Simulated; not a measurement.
# I2O10Li2AsB, a composed functional: a self-consistent calculation at fixed positions

Program: an electronic-structure code (development build), plane waves with its own PAW datasets. The cell is a stack of two films. It was generated, and needn't be a real material.

## Input

Lengths are in Å, energies in eV and positions fractional. Keys for the starting density, mixing and convergence are left out.

```yaml
crystal:
  lattice:
    - [4.856983, 0.025132, -0.069381]
    - [0.024356, 4.688995, 0.013434]
    - [-0.12049, 0.024073, 8.378009]
  atoms:
    - { symbol: I, position: [0.581979, 0.614086, 0.321489] }
    - { symbol: I, position: [0.076973, 0.099877, 0.545592] }
    - { symbol: O, position: [0.906856, 0.367313, 0.321736] }
    - { symbol: O, position: [0.24661, 0.864509, 0.322155] }
    - { symbol: O, position: [0.414529, 0.360862, 0.11196] }
    - { symbol: O, position: [0.740734, 0.867999, 0.538555] }
    - { symbol: O, position: [0.418734, 0.360282, 0.542628] }
    - { symbol: O, position: [0.754067, 0.87043, 0.109606] }
    - { symbol: Li, position: [0.092883, 0.610759, 0.108063] }
    - { symbol: Li, position: [0.081407, 0.116745, 0.10567] }
    - { symbol: O, position: [0.115338, 0.361843, 0.943403] }
    - { symbol: O, position: [0.181399, 0.973206, 0.793792] }
    - { symbol: O, position: [0.564984, 0.03579, 0.944839] }
    - { symbol: O, position: [0.501071, 0.419265, 0.789102] }
    - { symbol: As, position: [0.34193, 0.701071, 0.702037] }
    - { symbol: B, position: [0.334554, 0.186693, 0.868551] }
kpoints:
  mp_grid: { grid: [4, 4, 2], shift: [0.5, 0.5, 0.5] }
magnetization:
  spin_polarized: false
scf:
  occupations: { method: fermi_dirac }
  lower_state_search: "off"
hamiltonian:
  pseudopotentials: { kind: paw }
  xc:
    exchange: { pbe: { weight: 1.0, kappa: 1.24, mu: 0.2055 } }
    correlation: lda
basis:
  ecutwfc: 420
```

## Result

- Free energy: -26328.8766 eV per cell, -1645.5548 eV per atom (its zero depends on the PAW datasets)
- Energy extrapolated to zero smearing: -26328.7677 eV per cell
- Valence electrons: 118
- k-points at the start of the run: 16
- Spin: not polarised

Electrons near each atom are the smooth valence density's integral over a sphere (radii in Å: I 1.40, O 0.95, Li 1.40, As 1.40, B 1.15). The spheres may overlap, only waves up to 11 Å⁻¹ are summed, and the values aren't ionic charges.

| Atom | Electrons |
|---|---|
| I 1 | 15.13 |
| I 2 | 15.20 |
| O 3 | 5.66 |
| O 4 | 5.65 |
| O 5 | 5.48 |
| O 6 | 5.65 |
| O 7 | 5.65 |
| O 8 | 5.44 |
| Li 9 | 3.64 |
| Li 10 | 3.75 |
| O 11 | 5.74 |
| O 12 | 6.06 |
| O 13 | 5.64 |
| O 14 | 5.90 |
| As 15 | 15.41 |
| B 16 | 5.17 |

Long-wave Fourier components of the smooth valence density, as its integral over the cell times exp(-iG·r), in electrons:

| h k l | d, Å | Re | Im |
|---|---|---|---|
| 0 0 1 | 8.375 | -13.2 | 2.43 |
| 1 0 0 | 4.855 | -12.5 | -17.3 |
| 0 1 0 | 4.689 | 0.35 | 3.20 |
| 1 0 -1 | 4.254 | -23.7 | 2.93 |
| 0 0 2 | 4.188 | -2.55 | -1.42 |
| 1 0 1 | 4.149 | 16.2 | -1.01 |
| 0 1 1 | 4.102 | 0.90 | 2.90 |
| 0 1 -1 | 4.081 | -5.48 | -15.5 |
| 1 1 0 | 3.391 | 13.2 | -14.2 |
| 1 -1 0 | 3.355 | 23.6 | 10.9 |
| 1 0 -2 | 3.217 | 18.5 | 11.3 |
| 1 1 -1 | 3.160 | -9.83 | 8.69 |
| 1 -1 -1 | 3.141 | -10.4 | 2.86 |
| 0 1 2 | 3.133 | 16.5 | -26.3 |

This state isn't known to be the ground state.
